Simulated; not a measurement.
# O3PrCr, r2SCAN +U: a self-consistent calculation at fixed positions

Program: an electronic-structure code (development build), plane waves with its own PAW datasets. The cell is strained, with displaced atoms. It was generated, and needn't be a real material.

## Input

Lengths are in Å, energies in eV and positions fractional. Keys for the starting density, mixing and convergence are left out.

```yaml
crystal:
  lattice:
    - [3.977421, 0.014864, 0.00968]
    - [0.014864, 3.951536, -0.006879]
    - [0.00968, -0.006879, 3.958868]
  atoms:
    - { symbol: O, position: [0.464684, 0.48036, 0.031773] }
    - { symbol: O, position: [0.991169, 0.548637, 0.593177] }
    - { symbol: O, position: [0.532686, 0.00335, 0.564602] }
    - { symbol: Pr, position: [0.029401, 0.960481, 0.006144] }
    - { symbol: Cr, position: [0.541858, 0.488567, 0.572117] }
kpoints:
  mp_grid: { grid: [5, 5, 5], shift: [0.5, 0.0, 0.5] }
magnetization:
  spin_polarized: false
scf:
  occupations: { method: fermi_dirac, width: 0.0357 }
hamiltonian:
  pseudopotentials: { kind: paw }
  xc: r2scan
  hubbard:
    projectors: all-electron-ortho-atomic
    sites: [{ species: Pr, l: f, u_eff: 2.71 }]
basis:
  ecutwfc: 500
```

## Result

- Free energy: -12039.6732 eV per cell, -2407.9346 eV per atom (its zero depends on the PAW datasets)
- Energy extrapolated to zero smearing: -12039.6603 eV per cell
- Valence electrons: 45
- k-points at the start of the run: 63
- Spin: not polarised

Electrons near each atom are the smooth valence density's integral over a sphere (radii in Å: O 0.95, Pr 1.40, Cr 1.40). The spheres may overlap, only waves up to 11 Å⁻¹ are summed, and the values aren't ionic charges.

| Atom | Electrons |
|---|---|
| O 1 | 5.73 |
| O 2 | 5.77 |
| O 3 | 5.71 |
| Pr 4 | 10.28 |
| Cr 5 | 14.45 |

Eigenvalues of the Hubbard occupation matrices (for one spin):

- Pr 4 4f: 0.01 0.01 0.01 0.02 0.03 0.04 0.99

Long-wave Fourier components of the smooth valence density, as its integral over the cell times exp(-iG·r), in electrons:

| h k l | d, Å | Re | Im |
|---|---|---|---|
| 1 0 0 | 3.977 | -7.87 | 1.60 |
| 0 0 1 | 3.959 | -6.04 | 8.34 |
| 0 1 0 | 3.951 | -8.25 | 1.94 |
| 1 1 0 | 2.814 | 9.48 | 2.17 |
| 1 0 1 | 2.813 | 7.12 | -7.37 |
| 0 1 -1 | 2.802 | 8.59 | 4.09 |
| 1 0 -1 | 2.799 | 10.5 | -2.61 |
| 1 -1 0 | 2.793 | 8.91 | -5.37 |
| 0 1 1 | 2.792 | 7.59 | -3.48 |
| 1 1 1 | 2.295 | 6.33 | 0.37 |
| 1 1 -1 | 2.292 | 6.17 | 2.10 |
| 1 -1 1 | 2.288 | 7.87 | 0.66 |
| 1 -1 -1 | 2.276 | 4.72 | 2.55 |
| 2 0 0 | 1.989 | 16.4 | -3.73 |

This state isn't known to be the ground state.
